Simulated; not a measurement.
# Pd3Cd3Pr3, a composed functional: a self-consistent calculation at fixed positions

Program: an electronic-structure code (development build), plane waves with its own PAW datasets. The cell is strained, with displaced atoms. It was generated, and needn't be a real material.

## Input

Lengths are in Å, energies in eV and positions fractional. Keys for the starting density, mixing and convergence are left out.

```yaml
crystal:
  lattice:
    - [7.48707, -0.007292, -0.032588]
    - [-3.74985, 6.495863, 0.067615]
    - [-0.017136, 0.031162, 3.903821]
  atoms:
    - { symbol: Pd, position: [0.326048, 0.607033, 0.957709] }
    - { symbol: Pd, position: [0.600721, 0.266266, 0.028356] }
    - { symbol: Cd, position: [0.249499, 0.004993, 0.970049] }
    - { symbol: Cd, position: [0.726852, 0.732386, 0.980883] }
    - { symbol: Cd, position: [0.987362, 0.242897, 0.979075] }
    - { symbol: Pd, position: [0.978105, 0.966521, 0.422524] }
    - { symbol: Pr, position: [0.603582, 0.991745, 0.468745] }
    - { symbol: Pr, position: [0.435891, 0.409552, 0.445494] }
    - { symbol: Pr, position: [0.969456, 0.601831, 0.493349] }
kpoints:
  mp_grid: { grid: [3, 3, 5], shift: [0.5, 0.0, 0.0] }
magnetization:
  spin_polarized: false
scf:
  occupations: { method: gaussian, width: 0.0322 }
  lower_state_search: "off"
hamiltonian:
  pseudopotentials: { kind: paw }
  xc: { exchange: { b88: 0.62, pbe: 0.38 }, correlation: pbe }
basis:
  ecutwfc: 420
```

## Result

- Free energy: -66602.4886 eV per cell, -7400.2765 eV per atom (its zero depends on the PAW datasets)
- Energy extrapolated to zero smearing: -66602.4767 eV per cell
- Valence electrons: 153
- k-points at the start of the run: 23
- Spin: not polarised

Electrons near each atom are the smooth valence density's integral over a sphere (radii in Å: Pd 1.40, Cd 1.40, Pr 1.40). The spheres may overlap, only waves up to 11 Å⁻¹ are summed, and the values aren't ionic charges.

| Atom | Electrons |
|---|---|
| Pd 1 | 17.40 |
| Pd 2 | 17.63 |
| Cd 3 | 19.07 |
| Cd 4 | 19.11 |
| Cd 5 | 18.92 |
| Pd 6 | 17.53 |
| Pr 7 | 10.53 |
| Pr 8 | 10.63 |
| Pr 9 | 10.48 |

Long-wave Fourier components of the smooth valence density, as its integral over the cell times exp(-iG·r), in electrons:

| h k l | d, Å | Re | Im |
|---|---|---|---|
| 0 1 0 | 6.492 | 11.7 | -2.15 |
| 1 -1 0 | 6.491 | 18.3 | -1.33 |
| 1 0 0 | 6.481 | 3.26 | 2.92 |
| 0 0 1 | 3.903 | 38.7 | -2.86 |
| 1 -2 0 | 3.750 | 10.0 | -31.5 |
| 1 1 0 | 3.744 | 12.3 | -0.90 |
| 2 -1 0 | 3.743 | 9.74 | 17.1 |
| 0 1 1 | 3.369 | -8.37 | -13.4 |
| 1 -1 -1 | 3.368 | 2.27 | 9.10 |
| 1 0 1 | 3.344 | -4.31 | -7.79 |
| 1 0 -1 | 3.343 | -16.1 | -5.40 |
| 1 -1 1 | 3.322 | -6.98 | -0.28 |
| 0 1 -1 | 3.322 | -0.83 | -3.68 |
| 0 2 0 | 3.246 | -1.25 | -9.40 |

This state isn't known to be the ground state.
